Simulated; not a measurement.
# Y2Co2O6, PBE +U: a self-consistent calculation at fixed positions

Program: an electronic-structure code (development build), plane waves with its own PAW datasets. The cell is a known structure type with other elements put in, at an estimated volume. It was generated, and needn't be a real material.

## Input

Lengths are in Å, energies in eV and positions fractional. Keys for the starting density, mixing and convergence are left out.

```yaml
crystal:
  lattice:
    - [1.79334027, 3.10615303, 0.0]
    - [-1.79334027, 3.10615303, 0.0]
    - [0.0, 0.0, 10.25322877]
  atoms:
    - { symbol: "Y", position: [0.0, 0.0, 0.0] }
    - { symbol: "Y", position: [0.0, 0.0, 0.5] }
    - { symbol: Co, position: [0.3333, 0.3334, 0.25], spin: 3.0 }
    - { symbol: Co, position: [0.6666, 0.6667, 0.75], spin: 3.0 }
    - { symbol: O, position: [0.0, 0.0, 0.25] }
    - { symbol: O, position: [0.0, 0.0, 0.75] }
    - { symbol: O, position: [0.3333, 0.3334, 0.077] }
    - { symbol: O, position: [0.6666, 0.6667, 0.577] }
    - { symbol: O, position: [0.3333, 0.3334, 0.423] }
    - { symbol: O, position: [0.6667, 0.6667, 0.923] }
kpoints:
  mp_grid: { grid: [6, 6, 2], shift: [0.0, 0.0, 0.5] }
magnetization:
  spin_polarized: true
scf:
  occupations: { method: fermi_dirac }
hamiltonian:
  pseudopotentials: { kind: paw }
  xc: pbe
  hubbard:
    projectors: all-electron-ortho-atomic
    sites:
      - { species: Co, l: d, u_eff: 5.35 }
      - { species: O, l: p, u_eff: 2.75 }
    v: [{ species: [Co, O], l: [d, p], v: 1.02, r_cut: 2.129 }]
basis:
  ecutwfc: 420
```

## Result

- Free energy: -21350.4555 eV per cell, -2135.0455 eV per atom (its zero depends on the PAW datasets)
- Energy extrapolated to zero smearing: -21350.4464 eV per cell
- Valence electrons: 92
- k-points at the start of the run: 36
- Spin: collinear
- Total spin moment of the cell: about 4.0 μB

Electrons near each atom are the smooth valence density's integral over a sphere (radii in Å: Y 1.40, Co 1.39, O 0.95). The spheres may overlap, only waves up to 11 Å⁻¹ are summed, and the values aren't ionic charges. The spin moments are the program's own, from other spheres that don't overlap.

| Atom | Electrons | Spin moment, μB |
|---|---|---|
| Y 1 | 9.22 | 0.00 |
| Y 2 | 9.22 | 0.00 |
| Co 3 | 17.38 | 1.81 |
| Co 4 | 17.38 | 1.81 |
| O 5 | 5.67 | -0.04 |
| O 6 | 5.67 | -0.04 |
| O 7 | 5.88 | -0.04 |
| O 8 | 5.88 | -0.04 |
| O 9 | 5.87 | 0.00 |
| O 10 | 5.87 | 0.00 |

Long-wave Fourier components of the smooth valence density, as its integral over the cell times exp(-iG·r), in electrons:

| h k l | d, Å | Re | Im |
|---|---|---|---|
| 0 0 2 | 5.127 | -11.9 | -0.04 |
| 0 1 0 | 3.106 | -1.63 | 0.01 |
| 1 0 0 | 3.106 | -1.63 | -0.01 |
| 1 1 0 | 3.106 | -1.62 | 0.00 |
| 0 1 1 | 2.973 | -28.8 | 0.00 |
| 0 1 -1 | 2.973 | 28.8 | -0.01 |
| 1 0 1 | 2.973 | -28.7 | -0.01 |
| 1 0 -1 | 2.973 | 28.8 | 0.01 |
| 1 1 1 | 2.973 | 28.8 | 0.00 |
| 1 1 -1 | 2.973 | -28.8 | 0.01 |
| 0 1 2 | 2.657 | 7.69 | 0.03 |
| 0 1 -2 | 2.657 | 7.69 | -0.03 |
| 1 0 2 | 2.657 | 7.69 | 0.04 |
| 1 0 -2 | 2.657 | 7.69 | -0.03 |

This state isn't known to be the ground state.
